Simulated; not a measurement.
# Sr2NBr, r2SCAN0: a self-consistent calculation at fixed positions

Program: an electronic-structure code (development build), plane waves with its own PAW datasets. The cell is strained, with displaced atoms. It was generated, and needn't be a real material.

## Input

Lengths are in Å, energies in eV and positions fractional. Keys for the starting density, mixing and convergence are left out.

```yaml
crystal:
  lattice:
    - [4.013553, 0.033906, 0.124509]
    - [-1.977413, 3.607552, 0.028837]
    - [0.210905, -2.221626, 7.19047]
  atoms:
    - { symbol: Sr, position: [0.212748, 0.482717, 0.675422] }
    - { symbol: Sr, position: [0.835853, 0.60201, 0.316336] }
    - { symbol: "N", position: [0.477691, 0.029265, 0.522309] }
    - { symbol: Br, position: [0.906076, 0.956651, 0.003709] }
kpoints:
  mp_grid: { grid: [3, 3, 2], shift: [0, 0, 0] }
magnetization:
  spin_polarized: false
scf:
  occupations: { method: fermi_dirac }
hamiltonian:
  pseudopotentials: { kind: paw }
  xc: r2scan0
basis:
  ecutwfc: 500
```

## Result

The hybrid ran on the mesh above. Its free energy and density were then corrected to a 5×5×3 mesh, by adding the change that an r2SCAN run showed between the two meshes.

- Free energy: -10292.1883 eV per cell, -2573.0471 eV per atom (its zero depends on the PAW datasets)
- Valence electrons: 32
- k-points at the start of the run: 10
- Spin: not polarised

Electrons near each atom are the smooth valence density's integral over a sphere (radii in Å: Sr 1.40, N 1.02, Br 1.40). The spheres may overlap, only waves up to 11 Å⁻¹ are summed, and the values aren't ionic charges.

| Atom | Electrons |
|---|---|
| Sr 1 | 8.08 |
| Sr 2 | 8.04 |
| N 3 | 4.67 |
| Br 4 | 6.16 |

Long-wave Fourier components of the smooth valence density, as the integral over the cell of the density times exp(-iG·r), in electrons:

| h k l | d, Å | Re | Im |
|---|---|---|---|
| 0 0 1 | 7.234 | -6.11 | 0.41 |
| 0 0 2 | 3.617 | 0.79 | -1.73 |
| 0 1 -1 | 3.542 | 0.16 | 1.09 |
| 1 0 0 | 3.526 | 3.10 | 0.89 |
| 0 1 0 | 3.488 | -2.17 | 2.92 |
| 1 -1 0 | 3.426 | -0.57 | -0.18 |
| 1 -1 1 | 3.347 | -2.10 | 0.42 |
| 1 0 -1 | 3.279 | -3.62 | 4.84 |
| 1 0 1 | 3.071 | 12.7 | 0.85 |
| 0 1 -2 | 2.943 | 13.7 | -1.25 |
| 1 -1 -1 | 2.894 | 13.7 | 3.17 |
| 0 1 1 | 2.853 | 5.55 | 0.17 |
| 1 -1 2 | 2.757 | 5.60 | 1.55 |
| 1 0 -2 | 2.636 | 2.60 | -0.67 |

This state isn't known to be the ground state.
